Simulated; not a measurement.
# F4Cl4Sn4, PBE: a self-consistent calculation at fixed positions

Program: an electronic-structure code (development build), plane waves with its own PAW datasets. The cell is strained, with displaced atoms. It was generated, and needn't be a real material.

## Input

Lengths are in Å, energies in eV and positions fractional. Keys for the starting density, mixing and convergence are left out.

```yaml
crystal:
  lattice:
    - [5.91706, -0.064731, 0.01757]
    - [-0.046123, 4.284033, 0.061913]
    - [0.029071, 0.14377, 10.162595]
  atoms:
    - { symbol: F, position: [0.391941, 0.252245, 0.517703] }
    - { symbol: F, position: [0.102423, 0.782941, 0.023269] }
    - { symbol: F, position: [0.90396, 0.263493, 0.977129] }
    - { symbol: F, position: [0.610644, 0.732396, 0.480691] }
    - { symbol: Cl, position: [0.400219, 0.253385, 0.862017] }
    - { symbol: Cl, position: [0.111668, 0.760814, 0.362749] }
    - { symbol: Cl, position: [0.896741, 0.233117, 0.638007] }
    - { symbol: Cl, position: [0.605892, 0.766254, 0.133576] }
    - { symbol: Sn, position: [0.213769, 0.224129, 0.080593] }
    - { symbol: Sn, position: [0.291343, 0.743914, 0.586759] }
    - { symbol: Sn, position: [0.716467, 0.229176, 0.405821] }
    - { symbol: Sn, position: [0.789308, 0.748549, 0.908597] }
kpoints:
  mp_grid: { grid: [3, 4, 2], shift: [0.0, 0.0, 0.0] }
magnetization:
  spin_polarized: false
scf:
  occupations: { method: fermi_dirac }
  lower_state_search: "off"
hamiltonian:
  pseudopotentials: { kind: paw }
  xc: pbe
total_charge: 2
basis:
  ecutwfc: 420
```

## Result

- Free energy: -31665.9597 eV per cell, -2638.8300 eV per atom (its zero depends on the PAW datasets)
- Energy extrapolated to zero smearing: -31665.8229 eV per cell
- Valence electrons: 110
- k-points at the start of the run: 14
- Spin: not polarised

Electrons near each atom are the smooth valence density's integral over a sphere (radii in Å: F 0.96, Cl 1.28, Sn 1.40). The spheres may overlap, only waves up to 11 Å⁻¹ are summed, and the values aren't ionic charges.

| Atom | Electrons |
|---|---|
| F 1 | 6.67 |
| F 2 | 6.71 |
| F 3 | 6.69 |
| F 4 | 6.68 |
| Cl 5 | 6.12 |
| Cl 6 | 6.10 |
| Cl 7 | 6.07 |
| Cl 8 | 6.10 |
| Sn 9 | 11.99 |
| Sn 10 | 11.88 |
| Sn 11 | 11.84 |
| Sn 12 | 11.88 |

Long-wave Fourier components of the smooth valence density, as its integral over the cell times exp(-iG·r), in electrons:

| h k l | d, Å | Re | Im |
|---|---|---|---|
| 0 0 1 | 10.159 | 0.42 | 0.30 |
| 1 0 0 | 5.916 | 0.34 | -0.10 |
| 1 0 1 | 5.126 | 17.6 | -0.06 |
| 1 0 -1 | 5.098 | 17.4 | -0.31 |
| 0 0 2 | 5.080 | 41.1 | 1.20 |
| 0 1 0 | 4.282 | 3.71 | 0.05 |
| 0 1 1 | 3.987 | -1.30 | -2.71 |
| 0 1 -1 | 3.906 | 4.86 | 1.61 |
| 1 0 2 | 3.866 | -25.5 | -1.52 |
| 1 0 -2 | 3.842 | 26.2 | -2.22 |
| 1 -1 0 | 3.505 | 2.04 | -0.56 |
| 1 1 0 | 3.433 | 1.11 | -1.33 |
| 0 0 3 | 3.386 | 1.26 | -0.47 |
| 1 -1 -1 | 3.334 | 21.9 | -4.29 |

This state isn't known to be the ground state.
